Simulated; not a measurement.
# Ho4Ge8Ir4, a composed functional: a self-consistent calculation at fixed positions

Program: an electronic-structure code (development build), plane waves with its own PAW datasets. The cell matches entry 1526087 of the Crystallography Open Database, at 1.021 times its volume per atom.

## Input

Lengths are in Å, energies in eV and positions fractional. Keys for the starting density, mixing and convergence are left out.

```yaml
crystal:
  lattice:
    - [0.0, 0.0, 8.872663]
    - [4.269189, 0.0, 0.0]
    - [2.134594, 8.039466, -4.436331]
  atoms:
    - { symbol: Ho, position: [0.2543, 0.0, 0.0] }
    - { symbol: Ho, position: [0.7457, 0.0, 0.0] }
    - { symbol: Ge, position: [0.0866, 0.4134, 0.1732] }
    - { symbol: Ge, position: [0.9134, 0.5866, 0.8268] }
    - { symbol: Ge, position: [0.5768, 0.4232, 0.1536] }
    - { symbol: Ge, position: [0.4232, 0.5768, 0.8464] }
    - { symbol: Ho, position: [0.7176, 0.7824, 0.4352] }
    - { symbol: Ho, position: [0.2824, 0.2176, 0.5648] }
    - { symbol: Ge, position: [0.6371, 0.2059, 0.5882] }
    - { symbol: Ge, position: [0.0489, 0.7941, 0.4118] }
    - { symbol: Ge, position: [0.3629, 0.7941, 0.4118] }
    - { symbol: Ge, position: [0.9511, 0.2059, 0.5882] }
    - { symbol: Ir, position: [0.3761, 0.3554, 0.2892] }
    - { symbol: Ir, position: [0.0869, 0.6446, 0.7108] }
    - { symbol: Ir, position: [0.6239, 0.6446, 0.7108] }
    - { symbol: Ir, position: [0.9131, 0.3554, 0.2892] }
kpoints:
  mp_grid: { grid: [3, 4, 3], shift: [0.0, 0.5, 0.0] }
magnetization:
  spin_polarized: false
scf:
  occupations: { method: fermi_dirac }
  lower_state_search: "off"
hamiltonian:
  pseudopotentials: { kind: paw }
  xc: { exchange: b88, correlation: lda }
basis:
  ecutwfc: 420
```

## Result

- Free energy: -128698.5161 eV per cell, -8043.6573 eV per atom (its zero depends on the PAW datasets)
- Energy extrapolated to zero smearing: -128697.1773 eV per cell
- Valence electrons: 264
- k-points at the start of the run: 12
- Spin: not polarised

Electrons near each atom are the smooth valence density's integral over a sphere (radii in Å: Ho 1.40, Ge 1.40, Ir 1.40). The spheres may overlap, only waves up to 11 Å⁻¹ are summed, and the values aren't ionic charges.

| Atom | Electrons |
|---|---|
| Ho 1 | 18.90 |
| Ho 2 | 18.90 |
| Ge 3 | 13.49 |
| Ge 4 | 13.49 |
| Ge 5 | 13.14 |
| Ge 6 | 13.14 |
| Ho 7 | 19.16 |
| Ho 8 | 19.16 |
| Ge 9 | 13.37 |
| Ge 10 | 13.37 |
| Ge 11 | 13.37 |
| Ge 12 | 13.37 |
| Ir 13 | 16.38 |
| Ir 14 | 16.38 |
| Ir 15 | 16.38 |
| Ir 16 | 16.38 |

Long-wave Fourier components of the smooth valence density, as its integral over the cell times exp(-iG·r), in electrons:

| h k l | d, Å | Re | Im |
|---|---|---|---|
| 0 0 1 | 8.040 | -29.8 | 0.00 |
| 1 0 0 | 7.768 | 2.63 | 0.00 |
| 1 0 -1 | 7.768 | 2.63 | 0.00 |
| 1 0 1 | 4.588 | -10.6 | 0.00 |
| 1 0 -2 | 4.588 | -10.6 | 0.00 |
| 2 0 -1 | 4.436 | -23.2 | 0.00 |
| 0 1 0 | 4.126 | -19.5 | 0.00 |
| 0 1 1 | 4.126 | -19.5 | 0.00 |
| 0 0 2 | 4.020 | 9.24 | 0.00 |
| 2 0 0 | 3.884 | -11.6 | 0.00 |
| 2 0 -2 | 3.884 | -11.6 | 0.00 |
| 1 1 0 | 3.847 | -13.8 | 0.00 |
| 1 -1 -1 | 3.847 | -13.8 | 0.00 |
| 1 1 1 | 3.470 | 10.4 | 0.00 |

This state isn't known to be the ground state.
